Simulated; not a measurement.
# Li4Se8Ga4, PBE: a self-consistent calculation at fixed positions

Program: an electronic-structure code (development build), plane waves with its own PAW datasets. The cell is disordered. It was generated, and needn't be a real material.

## Input

Lengths are in Å, energies in eV and positions fractional. Keys for the starting density, mixing and convergence are left out.

```yaml
crystal:
  lattice:
    - [7.770025, 0.229522, 0.167542]
    - [1.426093, 6.835368, 0.291763]
    - [0.230459, -0.07512, 7.85263]
  atoms:
    - { symbol: Li, position: [0.239381, 0.98732, 0.130436] }
    - { symbol: Li, position: [0.90621, 0.876479, 0.055372] }
    - { symbol: Li, position: [0.798832, 0.044326, 0.417848] }
    - { symbol: Li, position: [0.519904, 0.779986, 0.373224] }
    - { symbol: Se, position: [0.449479, 0.975548, 0.794886] }
    - { symbol: Se, position: [0.156147, 0.349951, 0.712384] }
    - { symbol: Se, position: [0.223109, 0.416868, 0.061205] }
    - { symbol: Se, position: [0.420988, 0.210458, 0.454788] }
    - { symbol: Se, position: [0.586636, 0.332902, 0.750855] }
    - { symbol: Se, position: [0.866323, 0.485621, 0.955407] }
    - { symbol: Se, position: [0.101319, 0.701677, 0.36979] }
    - { symbol: Se, position: [0.086775, 0.950031, 0.71917] }
    - { symbol: Ga, position: [0.8141, 0.582608, 0.590821] }
    - { symbol: Ga, position: [0.564058, 0.149149, 0.103641] }
    - { symbol: Ga, position: [0.498459, 0.625064, 0.024541] }
    - { symbol: Ga, position: [0.048901, 0.298398, 0.36665] }
kpoints:
  mp_grid: { grid: [3, 3, 3], shift: [0.0, 0.5, 0.5] }
magnetization:
  spin_polarized: false
scf:
  occupations: { method: fermi_dirac }
  lower_state_search: "off"
hamiltonian:
  pseudopotentials: { kind: paw }
  xc: pbe
basis:
  ecutwfc: 420
```

## Result

- Free energy: -59704.4851 eV per cell, -3731.5303 eV per atom (its zero depends on the PAW datasets)
- Energy extrapolated to zero smearing: -59704.3466 eV per cell
- Valence electrons: 192
- k-points at the start of the run: 14
- Spin: not polarised

Electrons near each atom are the smooth valence density's integral over a sphere (radii in Å: Li 1.40, Se 1.40, Ga 1.40). The spheres may overlap, only waves up to 11 Å⁻¹ are summed, and the values aren't ionic charges.

| Atom | Electrons |
|---|---|
| Li 1 | 2.40 |
| Li 2 | 2.35 |
| Li 3 | 2.35 |
| Li 4 | 2.30 |
| Se 5 | 14.73 |
| Se 6 | 14.66 |
| Se 7 | 14.76 |
| Se 8 | 14.79 |
| Se 9 | 14.72 |
| Se 10 | 14.76 |
| Se 11 | 14.76 |
| Se 12 | 14.64 |
| Ga 13 | 11.60 |
| Ga 14 | 11.64 |
| Ga 15 | 11.62 |
| Ga 16 | 11.65 |

Long-wave Fourier components of the smooth valence density, as the integral over the cell of the density times exp(-iG·r), in electrons:

| h k l | d, Å | Re | Im |
|---|---|---|---|
| 0 0 1 | 7.843 | 4.97 | 24.4 |
| 1 0 0 | 7.553 | -0.89 | -22.9 |
| 0 1 0 | 6.793 | -23.5 | -29.4 |
| 1 1 0 | 5.759 | -31.7 | 7.69 |
| 1 0 1 | 5.561 | -26.4 | 1.18 |
| 1 0 -1 | 5.328 | -13.9 | 12.3 |
| 0 1 1 | 5.206 | -5.87 | 7.18 |
| 0 1 -1 | 5.067 | -19.8 | -2.59 |
| 1 1 1 | 4.771 | 26.3 | -7.13 |
| 1 -1 0 | 4.552 | -11.3 | -26.4 |
| 1 1 -1 | 4.523 | -16.8 | -7.56 |
| 1 -1 1 | 3.950 | 16.3 | 24.6 |
| 1 -1 -1 | 3.924 | -28.0 | 11.0 |
| 0 0 2 | 3.922 | 1.57 | 2.14 |

This state isn't known to be the ground state.
